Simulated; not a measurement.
# P8Na2Au2, r2SCAN: a self-consistent calculation at fixed positions

Program: an electronic-structure code (development build), plane waves with its own PAW datasets. The cell is a known structure type with other elements put in, at an estimated volume, with no exact symmetry. It was generated, and needn't be a real material.

## Input

Lengths are in Å, energies in eV and positions fractional. Keys for the starting density, mixing and convergence are left out.

```yaml
crystal:
  lattice:
    - [0.21842804, 6.44834802, -0.12893372]
    - [6.09681725, 0.21842804, 0.04293159]
    - [3.11769848, 3.45329252, -5.73426107]
  atoms:
    - { symbol: P, position: [0.806442, 0.314663, 0.730181] }
    - { symbol: P, position: [0.314892, 0.464499, 0.727972] }
    - { symbol: P, position: [0.452713, 0.960721, 0.727099] }
    - { symbol: P, position: [0.946998, 0.819615, 0.72741] }
    - { symbol: P, position: [0.692702, 0.540877, 0.275374] }
    - { symbol: P, position: [0.187919, 0.692359, 0.254638] }
    - { symbol: P, position: [0.03757, 0.195721, 0.271138] }
    - { symbol: P, position: [0.545809, 0.037842, 0.270357] }
    - { symbol: Na, position: [0.249615, 0.261165, 0.497119] }
    - { symbol: Na, position: [0.7535, 0.762011, 0.503453] }
    - { symbol: Au, position: [0.49273, 0.989315, 0.01207] }
    - { symbol: Au, position: [0.996675, 0.499225, 0.005894] }
kpoints:
  mp_grid: { grid: [3, 4, 3], shift: [0.0, 0.5, 0.5] }
magnetization:
  spin_polarized: false
scf:
  occupations: { method: fermi_dirac }
  lower_state_search: "off"
hamiltonian:
  pseudopotentials: { kind: paw }
  xc: r2scan
basis:
  ecutwfc: 500
```

## Result

- Free energy: -35365.0710 eV per cell, -2947.0893 eV per atom (its zero depends on the PAW datasets)
- Energy extrapolated to zero smearing: -35364.9834 eV per cell
- Valence electrons: 96
- k-points at the start of the run: 18
- Spin: not polarised

Electrons near each atom are the smooth valence density's integral over a sphere (radii in Å: P 1.39, Na 1.40, Au 1.40). The spheres may overlap, only waves up to 11 Å⁻¹ are summed, and the values aren't ionic charges.

| Atom | Electrons |
|---|---|
| P 1 | 4.33 |
| P 2 | 4.55 |
| P 3 | 4.29 |
| P 4 | 4.31 |
| P 5 | 4.68 |
| P 6 | 4.58 |
| P 7 | 4.53 |
| P 8 | 4.38 |
| Na 9 | 8.72 |
| Na 10 | 8.79 |
| Au 11 | 18.53 |
| Au 12 | 18.77 |

Long-wave Fourier components of the smooth valence density, as its integral over the cell times exp(-iG·r), in electrons:

| h k l | d, Å | Re | Im |
|---|---|---|---|
| 1 0 1 | 5.702 | -0.35 | -0.60 |
| 0 0 1 | 5.687 | 12.7 | -1.84 |
| 1 0 0 | 5.501 | 0.12 | 0.01 |
| 0 1 0 | 5.402 | 0.05 | 1.09 |
| 0 1 1 | 5.330 | -0.37 | 0.75 |
| 1 1 1 | 4.584 | -19.6 | -1.16 |
| 1 -1 0 | 4.274 | -18.9 | 1.13 |
| 1 1 2 | 3.600 | -40.0 | 2.07 |
| 1 1 0 | 3.539 | -39.9 | -0.74 |
| 1 -1 1 | 3.483 | -39.9 | 1.13 |
| 1 -1 -1 | 3.354 | -39.3 | -2.62 |
| 1 0 2 | 3.328 | 0.27 | 0.43 |
| 0 1 -1 | 3.242 | 0.03 | 1.31 |
| 2 0 1 | 3.216 | 28.6 | -0.41 |

This state isn't known to be the ground state.
